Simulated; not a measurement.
# P4Fe4Se11, a composed functional: a self-consistent calculation at fixed positions

Program: an electronic-structure code (development build), plane waves with its own PAW datasets. The cell is a crystal's, with a point defect. It was generated, and needn't be a real material.

## Input

Lengths are in Å, energies in eV and positions fractional. Keys for the starting density, mixing and convergence are left out.

```yaml
crystal:
  lattice:
    - [6.181208, 3.516409, -6.633443]
    - [-3.120728, 5.296076, -0.016832]
    - [3.07974, 1.721219, 6.60286]
  atoms:
    - { symbol: P, position: [0.432575, 0.980683, 0.08816] }
    - { symbol: P, position: [0.963001, 0.483239, 0.607612] }
    - { symbol: Fe, position: [0.170219, 0.998071, 0.642715] }
    - { symbol: Fe, position: [0.652538, 0.512284, 0.149774] }
    - { symbol: Fe, position: [0.353125, 0.526785, 0.79945] }
    - { symbol: Fe, position: [0.836017, 0.962516, 0.330429] }
    - { symbol: Se, position: [0.427368, 0.673752, 0.160247] }
    - { symbol: Se, position: [0.906874, 0.13221, 0.645623] }
    - { symbol: Se, position: [0.090692, 0.631154, 0.851319] }
    - { symbol: Se, position: [0.618372, 0.170107, 0.358701] }
    - { symbol: Se, position: [0.225868, 0.147817, 0.005218] }
    - { symbol: Se, position: [0.733535, 0.626057, 0.487231] }
    - { symbol: P, position: [0.082061, 0.482783, 0.412589] }
    - { symbol: P, position: [0.544441, 0.97963, 0.880679] }
    - { symbol: Se, position: [0.065432, 0.879255, 0.338642] }
    - { symbol: Se, position: [0.428712, 0.865007, 0.671422] }
    - { symbol: Se, position: [0.937956, 0.312457, 0.164129] }
    - { symbol: Se, position: [0.261388, 0.308333, 0.521368] }
    - { symbol: Se, position: [0.775618, 0.829614, 0.008617] }
kpoints:
  mp_grid: { grid: [2, 3, 3], shift: [0.0, 0.0, 0.0] }
magnetization:
  spin_polarized: false
scf:
  occupations: { method: tetrahedron }
  lower_state_search: "off"
hamiltonian:
  pseudopotentials: { kind: paw }
  xc: { exchange: rpw86, correlation: pbe }
basis:
  ecutwfc: 420
```

## Result

- Free energy: -81619.0814 eV per cell, -4295.7411 eV per atom (its zero depends on the PAW datasets)
- Valence electrons: 260
- k-points at the start of the run: 10
- Spin: not polarised

Electrons near each atom are the smooth valence density's integral over a sphere (radii in Å: P 1.39, Fe 1.40, Se 1.40). The spheres may overlap, only waves up to 11 Å⁻¹ are summed, and the values aren't ionic charges.

| Atom | Electrons |
|---|---|
| P 1 | 5.36 |
| P 2 | 5.18 |
| Fe 3 | 15.56 |
| Fe 4 | 15.30 |
| Fe 5 | 15.30 |
| Fe 6 | 15.71 |
| Se 7 | 15.38 |
| Se 8 | 15.04 |
| Se 9 | 15.08 |
| Se 10 | 14.86 |
| Se 11 | 14.97 |
| Se 12 | 14.92 |
| P 13 | 5.25 |
| P 14 | 5.75 |
| Se 15 | 15.10 |
| Se 16 | 15.64 |
| Se 17 | 14.94 |
| Se 18 | 15.35 |
| Se 19 | 14.94 |

Long-wave Fourier components of the smooth valence density, as its integral over the cell times exp(-iG·r), in electrons:

| h k l | d, Å | Re | Im |
|---|---|---|---|
| 1 0 0 | 9.398 | 14.1 | -4.89 |
| 0 0 1 | 7.234 | -12.1 | -11.3 |
| 1 0 -1 | 6.613 | -64.7 | -5.91 |
| 0 1 0 | 6.146 | 14.9 | 12.6 |
| 1 -1 0 | 5.175 | 27.4 | 16.6 |
| 1 0 1 | 5.130 | 34.5 | -3.04 |
| 1 1 0 | 5.113 | 8.62 | -15.3 |
| 0 1 -1 | 4.721 | -12.0 | 13.5 |
| 2 0 0 | 4.699 | -17.6 | 7.01 |
| 0 1 1 | 4.647 | -25.5 | 15.2 |
| 1 1 -1 | 4.514 | -8.88 | 5.80 |
| 2 0 -1 | 4.505 | 18.8 | 10.7 |
| 1 -1 -1 | 4.490 | 7.02 | 22.2 |
| 1 -1 1 | 3.975 | -12.3 | -1.37 |

This state isn't known to be the ground state.
